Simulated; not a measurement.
# Co4As4, ωPBEh: a self-consistent calculation at fixed positions

Program: an electronic-structure code (development build), plane waves with its own PAW datasets. The cell is a known structure type with other elements put in, then strained and with its atoms displaced. It was generated, and needn't be a real material.

## Input

Lengths are in Å, energies in eV and positions fractional. Keys for the starting density, mixing and convergence are left out.

```yaml
crystal:
  lattice:
    - [5.698701, 0.030226, 0.055706]
    - [0.019254, 3.632897, -0.009978]
    - [0.059473, -0.016722, 6.026593]
  atoms:
    - { symbol: Co, position: [0.050724, 0.264387, 0.216485] }
    - { symbol: Co, position: [0.462595, 0.753085, 0.710885] }
    - { symbol: Co, position: [0.557624, 0.269408, 0.289921] }
    - { symbol: Co, position: [0.960131, 0.76329, 0.785358] }
    - { symbol: As, position: [0.218306, 0.238922, 0.582686] }
    - { symbol: As, position: [0.293244, 0.746541, 0.076417] }
    - { symbol: As, position: [0.693707, 0.23478, 0.9119] }
    - { symbol: As, position: [0.800842, 0.771821, 0.438296] }
kpoints:
  mp_grid: { grid: [2, 4, 2], shift: [0, 0, 0] }
magnetization:
  spin_polarized: false
scf:
  occupations: { method: gaussian, width: 0.1114 }
hamiltonian:
  pseudopotentials: { kind: paw }
  xc: wpbeh
basis:
  ecutwfc: 420
```

## Result

The hybrid ran on the mesh above. Its free energy and density were then corrected to a 3×5×3 mesh, by adding the change that a PBE run showed between the two meshes.

- Free energy: -39925.1791 eV per cell, -4990.6474 eV per atom (its zero depends on the PAW datasets)
- Valence electrons: 128
- k-points at the start of the run: 12
- Spin: not polarised

Electrons near each atom are the smooth valence density's integral over a sphere (radii in Å: Co 1.39, As 1.40). The spheres may overlap, only waves up to 11 Å⁻¹ are summed, and the values aren't ionic charges.

| Atom | Electrons |
|---|---|
| Co 1 | 16.69 |
| Co 2 | 16.87 |
| Co 3 | 16.68 |
| Co 4 | 16.79 |
| As 5 | 14.15 |
| As 6 | 14.13 |
| As 7 | 14.11 |
| As 8 | 14.20 |

Long-wave Fourier components of the smooth valence density, as the integral over the cell of the density times exp(-iG·r), in electrons:

| h k l | d, Å | Re | Im |
|---|---|---|---|
| 0 0 1 | 6.026 | -1.73 | 2.41 |
| 1 0 0 | 5.698 | -1.18 | 0.13 |
| 1 0 1 | 4.181 | 0.00 | -2.86 |
| 1 0 -1 | 4.100 | 1.62 | -0.35 |
| 0 1 0 | 3.633 | 1.66 | 0.11 |
| 0 1 -1 | 3.119 | 29.9 | -4.36 |
| 0 1 1 | 3.103 | -31.8 | 4.47 |
| 1 1 0 | 3.078 | 1.55 | 3.40 |
| 1 -1 0 | 3.048 | 1.36 | 0.17 |
| 0 0 2 | 3.013 | -22.8 | -0.51 |
| 2 0 0 | 2.849 | 8.40 | -3.27 |
| 1 1 1 | 2.748 | 26.5 | -0.98 |
| 1 -1 1 | 2.737 | -28.2 | 2.42 |
| 1 1 -1 | 2.735 | 28.5 | 1.53 |

This state isn't known to be the ground state. Spin polarisation was switched off, and a magnetic state may lie much lower.
